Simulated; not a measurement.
# BaIrO3, PBE: a self-consistent calculation at fixed positions

Program: an electronic-structure code (development build), plane waves with its own PAW datasets. The cell matches entry 2002425 of the Crystallography Open Database, at 0.950 times its volume per atom.

## Input

Lengths are in Å, energies in eV and positions fractional. Keys for the starting density, mixing and convergence are left out.

```yaml
crystal:
  lattice:
    - [4.031432, 0.0, 0.0]
    - [0.0, 4.031432, 0.0]
    - [0.0, 0.0, 4.031432]
  atoms:
    - { symbol: Ba, position: [0.5, 0.5, 0.5] }
    - { symbol: Ir, position: [0.0, 0.0, 0.0] }
    - { symbol: O, position: [0.0, 0.5, 0.0] }
    - { symbol: O, position: [0.5, 0.0, 0.0] }
    - { symbol: O, position: [0.0, 0.0, 0.5] }
kpoints:
  mp_grid: { grid: [5, 5, 5], shift: [0.0, 0.0, 0.0] }
magnetization:
  spin_polarized: false
scf:
  occupations: { method: fermi_dirac }
  lower_state_search: "off"
hamiltonian:
  pseudopotentials: { kind: paw }
  xc: pbe
basis:
  ecutwfc: 420
```

## Result

- Free energy: -19587.1927 eV per cell, -3917.4385 eV per atom (its zero depends on the PAW datasets)
- Energy extrapolated to zero smearing: -19587.1265 eV per cell
- Valence electrons: 45
- k-points at the start of the run: 10
- Spin: not polarised

Electrons near each atom are the smooth valence density's integral over a sphere (radii in Å: Ba 1.40, Ir 1.40, O 0.95). The spheres may overlap, only waves up to 11 Å⁻¹ are summed, and the values aren't ionic charges.

| Atom | Electrons |
|---|---|
| Ba 1 | 7.43 |
| Ir 2 | 16.35 |
| O 3 | 5.71 |
| O 4 | 5.71 |
| O 5 | 5.71 |

Long-wave Fourier components of the smooth valence density, as the integral over the cell of the density times exp(-iG·r), in electrons:

| h k l | d, Å | Re | Im |
|---|---|---|---|
| 0 0 1 | 4.031 | 12.0 | 0.00 |
| 0 1 0 | 4.031 | 12.0 | 0.00 |
| 1 0 0 | 4.031 | 12.0 | 0.00 |
| 0 1 1 | 2.851 | 8.04 | 0.00 |
| 0 1 -1 | 2.851 | 8.04 | 0.00 |
| 1 0 1 | 2.851 | 8.04 | 0.00 |
| 1 0 -1 | 2.851 | 8.04 | 0.00 |
| 1 1 0 | 2.851 | 8.04 | 0.00 |
| 1 -1 0 | 2.851 | 8.04 | 0.00 |
| 1 1 1 | 2.328 | -5.41 | 0.00 |
| 1 1 -1 | 2.328 | -5.41 | 0.00 |
| 1 -1 1 | 2.328 | -5.41 | 0.00 |
| 1 -1 -1 | 2.328 | -5.41 | 0.00 |
| 0 0 2 | 2.016 | 15.8 | 0.00 |

This state isn't known to be the ground state.
